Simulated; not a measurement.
# Cd2Rh4, LDA with spin-orbit coupling: a self-consistent calculation at fixed positions

Program: an electronic-structure code (development build), plane waves with its own PAW datasets. The cell is a known structure type with other elements put in, at an estimated volume. It was generated, and needn't be a real material.

## Input

Lengths are in Å, energies in eV and positions fractional. Keys for the starting density, mixing and convergence are left out.

```yaml
crystal:
  lattice:
    - [0.0, 3.67528317, 3.67528317]
    - [3.67528317, 0.0, 3.67528317]
    - [3.67528317, 3.67528317, 0.0]
  atoms:
    - { symbol: Cd, position: [0.0, 0.0, 0.0] }
    - { symbol: Cd, position: [0.25, 0.25, 0.25] }
    - { symbol: Rh, position: [0.625, 0.625, 0.625], spin: 1, spin_axis: [-0.97999, 0.02854, -0.197] }
    - { symbol: Rh, position: [0.125, 0.625, 0.625], spin: 1, spin_axis: [-0.97999, 0.02854, -0.197] }
    - { symbol: Rh, position: [0.625, 0.625, 0.125], spin: 1, spin_axis: [-0.97999, 0.02854, -0.197] }
    - { symbol: Rh, position: [0.625, 0.125, 0.625], spin: 1, spin_axis: [-0.97999, 0.02854, -0.197] }
kpoints:
  mp_grid: { grid: [4, 4, 4], shift: [0.0, 0.0, 0.0] }
magnetization:
  noncollinear: true
  spin_orbit: true
scf:
  occupations: { method: methfessel_paxton, width: 0.0116 }
hamiltonian:
  pseudopotentials: { kind: paw_fr }
  xc: lda
basis:
  ecutwfc: 420
```

## Result

- Free energy: -41361.5233 eV per cell, -6893.5872 eV per atom (its zero depends on the PAW datasets)
- Energy extrapolated to zero smearing: -41361.5232 eV per cell
- Valence electrons: 108
- k-points at the start of the run: 36
- Spin: spinor wavefunctions
- Total spin moment of the cell: about (-0.2, 0.0, 0.0) μB

Electrons near each atom are the smooth valence density's integral over a sphere (radii in Å: Cd 1.40, Rh 1.40). The spheres may overlap, only waves up to 11 Å⁻¹ are summed, and the values aren't ionic charges. The spin moments are the program's own, under a smooth weight round each atom that overlaps its neighbours', so an atom can show some of a neighbour's spin and they needn't add up to the total.

| Atom | Electrons | Spin moment (x, y, z), μB |
|---|---|---|
| Cd 1 | 18.72 | 0.00, 0.00, 0.00 |
| Cd 2 | 18.72 | 0.00, 0.00, 0.00 |
| Rh 3 | 16.36 | -0.04, 0.00, -0.01 |
| Rh 4 | 16.36 | -0.04, 0.00, -0.01 |
| Rh 5 | 16.36 | -0.04, 0.00, -0.01 |
| Rh 6 | 16.36 | -0.04, 0.00, -0.01 |

Long-wave Fourier components of the smooth valence density, as its integral over the cell times exp(-iG·r), in electrons:

| h k l | d, Å | Re | Im |
|---|---|---|---|
| 0 0 1 | 4.244 | -2.70 | 2.70 |
| 0 1 0 | 4.244 | -2.70 | 2.70 |
| 1 0 0 | 4.244 | -2.70 | 2.70 |
| 1 1 1 | 4.244 | -2.70 | -2.70 |
| 0 1 -1 | 2.599 | 24.0 | 0.00 |
| 1 0 -1 | 2.599 | 24.0 | 0.00 |
| 1 1 2 | 2.599 | 24.0 | 0.00 |
| 1 2 1 | 2.599 | 24.0 | 0.00 |
| 1 -1 0 | 2.599 | 24.0 | 0.00 |
| 2 1 1 | 2.599 | 24.0 | 0.00 |
| 0 2 1 | 2.216 | 21.3 | 21.3 |
| 1 2 0 | 2.216 | 21.3 | 21.3 |
| 1 2 2 | 2.216 | 21.3 | -21.3 |
| 2 0 1 | 2.216 | 21.3 | 21.3 |

This state isn't known to be the ground state.
